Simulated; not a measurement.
# Pd3, PBEsol: a self-consistent calculation at fixed positions

Program: an electronic-structure code (development build), plane waves with its own PAW datasets. The cell is a crystal's, with a point defect. It was generated, and needn't be a real material.

## Input

Lengths are in Å, energies in eV and positions fractional. Keys for the starting density, mixing and convergence are left out.

```yaml
crystal:
  lattice:
    - [3.780371, -0.034883, 0.036528]
    - [-0.034883, 4.07339, -0.01754]
    - [0.036528, -0.01754, 4.218269]
  atoms:
    - { symbol: Pd, position: [0.990837, 0.530212, 0.485833] }
    - { symbol: Pd, position: [0.516024, 0.984456, 0.495941] }
    - { symbol: Pd, position: [0.539539, 0.463357, 0.011377] }
kpoints:
  mp_grid: { grid: [5, 5, 4], shift: [0.0, 0.5, 0.0] }
magnetization:
  spin_polarized: false
scf:
  occupations: { method: methfessel_paxton, width: 0.0238 }
  lower_state_search: "off"
hamiltonian:
  pseudopotentials: { kind: paw }
  xc: pbesol
basis:
  ecutwfc: 420
```

## Result

- Free energy: -20717.4032 eV per cell, -6905.8011 eV per atom (its zero depends on the PAW datasets)
- Energy extrapolated to zero smearing: -20717.4031 eV per cell
- Valence electrons: 54
- k-points at the start of the run: 51
- Spin: not polarised

Electrons near each atom are the smooth valence density's integral over a sphere (radii in Å: Pd 1.40). The spheres may overlap, only waves up to 11 Å⁻¹ are summed, and the values aren't ionic charges.

| Atom | Electrons |
|---|---|
| Pd 1 | 17.09 |
| Pd 2 | 17.03 |
| Pd 3 | 16.99 |

Long-wave Fourier components of the smooth valence density, as its integral over the cell times exp(-iG·r), in electrons:

| h k l | d, Å | Re | Im |
|---|---|---|---|
| 0 0 1 | 4.218 | -14.1 | -2.66 |
| 0 1 0 | 4.073 | -13.4 | 0.82 |
| 1 0 0 | 3.780 | -13.0 | 5.46 |
| 0 1 -1 | 2.942 | -11.3 | -7.37 |
| 0 1 1 | 2.918 | -11.1 | -4.32 |
| 1 0 1 | 2.841 | -10.4 | 1.02 |
| 1 -1 0 | 2.795 | -11.6 | -5.57 |
| 1 0 -1 | 2.790 | -10.8 | 0.85 |
| 1 1 0 | 2.746 | -10.6 | 1.23 |
| 1 -1 1 | 2.351 | 25.5 | -3.35 |
| 1 -1 -1 | 2.310 | 25.8 | -4.14 |
| 1 1 1 | 2.309 | 26.9 | -0.99 |
| 1 1 -1 | 2.293 | 26.4 | -1.73 |
| 0 0 2 | 2.109 | 23.8 | 0.67 |

This state isn't known to be the ground state.
